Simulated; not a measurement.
# ZnAg, PBE: a self-consistent calculation at fixed positions

Program: an electronic-structure code (development build), plane waves with its own PAW datasets. The cell matches entry 1509567 of the Crystallography Open Database, at 1.046 times its volume per atom.

## Input

Lengths are in Å, energies in eV and positions fractional. Keys for the starting density, mixing and convergence are left out.

```yaml
crystal:
  lattice:
    - [3.134863, 0.0, 0.0]
    - [0.0, 3.134863, 0.0]
    - [0.0, 0.0, 3.134863]
  atoms:
    - { symbol: Zn, position: [0.5, 0.5, 0.5] }
    - { symbol: Ag, position: [0.0, 0.0, 0.0] }
kpoints:
  mp_grid: { grid: [6, 6, 6], shift: [0.0, 0.0, 0.0] }
magnetization:
  spin_polarized: false
scf:
  occupations: { method: fermi_dirac, width: 0.1121 }
  lower_state_search: "off"
hamiltonian:
  pseudopotentials: { kind: paw }
  xc: pbe
basis:
  ecutwfc: 420
```

## Result

- Free energy: -10909.6066 eV per cell, -5454.8033 eV per atom (its zero depends on the PAW datasets)
- Energy extrapolated to zero smearing: -10909.5875 eV per cell
- Valence electrons: 31
- k-points at the start of the run: 20
- Spin: not polarised

Electrons near each atom are the smooth valence density's integral over a sphere (radii in Å: Zn 1.40, Ag 1.40). The spheres may overlap, only waves up to 11 Å⁻¹ are summed, and the values aren't ionic charges.

| Atom | Electrons |
|---|---|
| Zn 1 | 11.41 |
| Ag 2 | 18.19 |

Long-wave Fourier components of the smooth valence density, as its integral over the cell times exp(-iG·r), in electrons:

| h k l | d, Å | Re | Im |
|---|---|---|---|
| 0 0 1 | 3.135 | 4.39 | 0.00 |
| 0 1 0 | 3.135 | 4.39 | 0.00 |
| 1 0 0 | 3.135 | 4.39 | 0.00 |
| 0 1 1 | 2.217 | 16.4 | 0.00 |
| 0 1 -1 | 2.217 | 16.4 | 0.00 |
| 1 0 1 | 2.217 | 16.4 | 0.00 |
| 1 0 -1 | 2.217 | 16.4 | 0.00 |
| 1 1 0 | 2.217 | 16.4 | 0.00 |
| 1 -1 0 | 2.217 | 16.4 | 0.00 |
| 1 1 1 | 1.810 | 1.34 | 0.00 |
| 1 1 -1 | 1.810 | 1.34 | 0.00 |
| 1 -1 1 | 1.810 | 1.34 | 0.00 |
| 1 -1 -1 | 1.810 | 1.34 | 0.00 |
| 0 0 2 | 1.567 | 10.6 | 0.00 |

This state isn't known to be the ground state.
